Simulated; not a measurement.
# Ni4Rh2, r2SCAN: a self-consistent calculation at fixed positions

Program: an electronic-structure code (development build), plane waves with its own PAW datasets. The cell is a known structure type with other elements put in, at an estimated volume. It was generated, and needn't be a real material.

## Input

Lengths are in Å, energies in eV and positions fractional. Keys for the starting density, mixing and convergence are left out.

```yaml
crystal:
  lattice:
    - [5.086114, 0.0, 0.0]
    - [0.0, 3.137076, 0.0]
    - [0.0, 0.0, 4.429135]
  atoms:
    - { symbol: Ni, position: [0.059, 0.25, 0.639] }
    - { symbol: Ni, position: [0.441, 0.25, 0.639] }
    - { symbol: Ni, position: [0.559, 0.75, 0.361] }
    - { symbol: Ni, position: [0.941, 0.75, 0.361] }
    - { symbol: Rh, position: [0.25, 0.25, 0.1508] }
    - { symbol: Rh, position: [0.75, 0.75, 0.8492] }
kpoints:
  mp_grid: { grid: [4, 6, 4], shift: [0.5, 0.5, 0.0] }
magnetization:
  spin_polarized: false
scf:
  occupations: { method: fermi_dirac }
  lower_state_search: "off"
hamiltonian:
  pseudopotentials: { kind: paw }
  xc: r2scan
basis:
  ecutwfc: 500
```

## Result

- Free energy: -36205.5116 eV per cell, -6034.2519 eV per atom (its zero depends on the PAW datasets)
- Energy extrapolated to zero smearing: -36205.3278 eV per cell
- Valence electrons: 106
- k-points at the start of the run: 18
- Spin: not polarised

Electrons near each atom are the smooth valence density's integral over a sphere (radii in Å: Ni 1.38, Rh 1.40). The spheres may overlap, only waves up to 11 Å⁻¹ are summed, and the values aren't ionic charges.

| Atom | Electrons |
|---|---|
| Ni 1 | 18.99 |
| Ni 2 | 18.99 |
| Ni 3 | 18.99 |
| Ni 4 | 18.99 |
| Rh 5 | 16.57 |
| Rh 6 | 16.57 |

Long-wave Fourier components of the smooth valence density, as its integral over the cell times exp(-iG·r), in electrons:

| h k l | d, Å | Re | Im |
|---|---|---|---|
| 0 0 1 | 4.429 | -24.4 | 0.00 |
| 1 0 1 | 3.340 | -3.04 | 0.00 |
| 1 0 -1 | 3.340 | 3.04 | 0.00 |
| 1 1 0 | 2.670 | -37.8 | 0.00 |
| 1 -1 0 | 2.670 | 37.8 | 0.00 |
| 0 1 1 | 2.560 | 23.3 | 0.00 |
| 0 1 -1 | 2.560 | -23.3 | 0.00 |
| 2 0 0 | 2.543 | 18.5 | 0.00 |
| 1 1 1 | 2.287 | 1.49 | 0.00 |
| 1 1 -1 | 2.287 | 1.49 | 0.00 |
| 1 -1 1 | 2.287 | -1.49 | 0.00 |
| 1 -1 -1 | 2.287 | -1.49 | 0.00 |
| 0 0 2 | 2.215 | -12.9 | 0.00 |
| 2 0 1 | 2.205 | -30.4 | 0.00 |

This state isn't known to be the ground state.
